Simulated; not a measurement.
# Na2O8V2Ca2, r2SCAN +U: a self-consistent calculation at fixed positions

Program: an electronic-structure code (development build), plane waves with its own PAW datasets. The cell is strained, with displaced atoms. It was generated, and needn't be a real material.

## Input

Lengths are in Å, energies in eV and positions fractional. Keys for the starting density, mixing and convergence are left out.

```yaml
crystal:
  lattice:
    - [3.0738047, 4.96773957, -0.0900579]
    - [2.94667265, -4.88724322, 0.04942877]
    - [0.04939281, 0.10736932, -7.02651625]
  atoms:
    - { symbol: Na, position: [0.51096947, 0.49875419, 0.99695042] }
    - { symbol: Na, position: [0.51080271, 0.51263214, 0.48770451] }
    - { symbol: O, position: [0.25222063, 0.76555373, 0.44546752] }
    - { symbol: O, position: [0.75917951, 0.2525653, 0.93503907] }
    - { symbol: O, position: [0.72520559, 0.23636712, 0.56664182] }
    - { symbol: O, position: [0.24824818, 0.75516833, 0.06640895] }
    - { symbol: O, position: [0.71412611, 0.80583076, 0.74774261] }
    - { symbol: O, position: [0.28171092, 0.17283722, 0.25620676] }
    - { symbol: O, position: [0.81685176, 0.71690585, 0.25496441] }
    - { symbol: O, position: [0.1803508, 0.28970996, 0.74027221] }
    - { symbol: V, position: [0.84313231, 0.13776346, 0.75108642] }
    - { symbol: V, position: [0.1634735, 0.85825578, 0.25232205] }
    - { symbol: Ca, position: [0.16341541, 0.82981316, 0.74669207] }
    - { symbol: Ca, position: [0.81686722, 0.15695675, 0.24742783] }
kpoints:
  mp_grid: { grid: [4, 4, 3], shift: [0.5, 0.0, 0.5] }
magnetization:
  spin_polarized: false
scf:
  occupations: { method: fermi_dirac, width: 0.0911 }
  lower_state_search: "off"
hamiltonian:
  pseudopotentials: { kind: paw }
  xc: r2scan
  hubbard:
    projectors: all-electron-ortho-atomic
    sites: [{ species: V, l: d, u_eff: 1.19 }]
basis:
  ecutwfc: 500
```

## Result

- Free energy: -17016.9044 eV per cell, -1215.4932 eV per atom (its zero depends on the PAW datasets)
- Energy extrapolated to zero smearing: -17016.9044 eV per cell
- Valence electrons: 112
- k-points at the start of the run: 24
- Spin: not polarised

Electrons near each atom are the smooth valence density's integral over a sphere (radii in Å: Na 1.40, O 0.95, V 1.40, Ca 1.40). The spheres may overlap, only waves up to 11 Å⁻¹ are summed, and the values aren't ionic charges.

| Atom | Electrons |
|---|---|
| Na 1 | 8.28 |
| Na 2 | 8.35 |
| O 3 | 5.81 |
| O 4 | 5.85 |
| O 5 | 5.73 |
| O 6 | 5.87 |
| O 7 | 5.76 |
| O 8 | 5.84 |
| O 9 | 5.69 |
| O 10 | 5.69 |
| V 11 | 15.30 |
| V 12 | 15.86 |
| Ca 13 | 8.37 |
| Ca 14 | 8.33 |

Eigenvalues of the Hubbard occupation matrices (for one spin):

- V 11 3d: 0.29 0.30 0.35 0.36 0.37
- V 12 3d: 0.29 0.30 0.35 0.37 0.38

Long-wave Fourier components of the smooth valence density, as its integral over the cell times exp(-iG·r), in electrons:

| h k l | d, Å | Re | Im |
|---|---|---|---|
| 0 0 1 | 7.024 | -1.18 | -0.10 |
| 1 0 0 | 5.196 | 4.58 | 1.25 |
| 0 1 0 | 5.077 | 8.82 | 1.46 |
| 1 -1 0 | 4.925 | -3.06 | -1.57 |
| 1 0 1 | 4.232 | -12.2 | 2.18 |
| 1 0 -1 | 4.125 | 14.0 | -0.35 |
| 0 1 -1 | 4.122 | -13.1 | -0.09 |
| 0 1 1 | 4.107 | 11.2 | -1.74 |
| 1 -1 1 | 4.089 | -20.1 | 0.72 |
| 1 -1 -1 | 3.978 | 19.0 | 0.28 |
| 0 0 2 | 3.512 | -22.2 | 0.61 |
| 1 1 0 | 3.009 | 40.9 | -0.82 |
| 1 0 2 | 2.946 | -29.8 | -0.56 |
| 2 -1 0 | 2.914 | -38.3 | 1.99 |

This state isn't known to be the ground state.
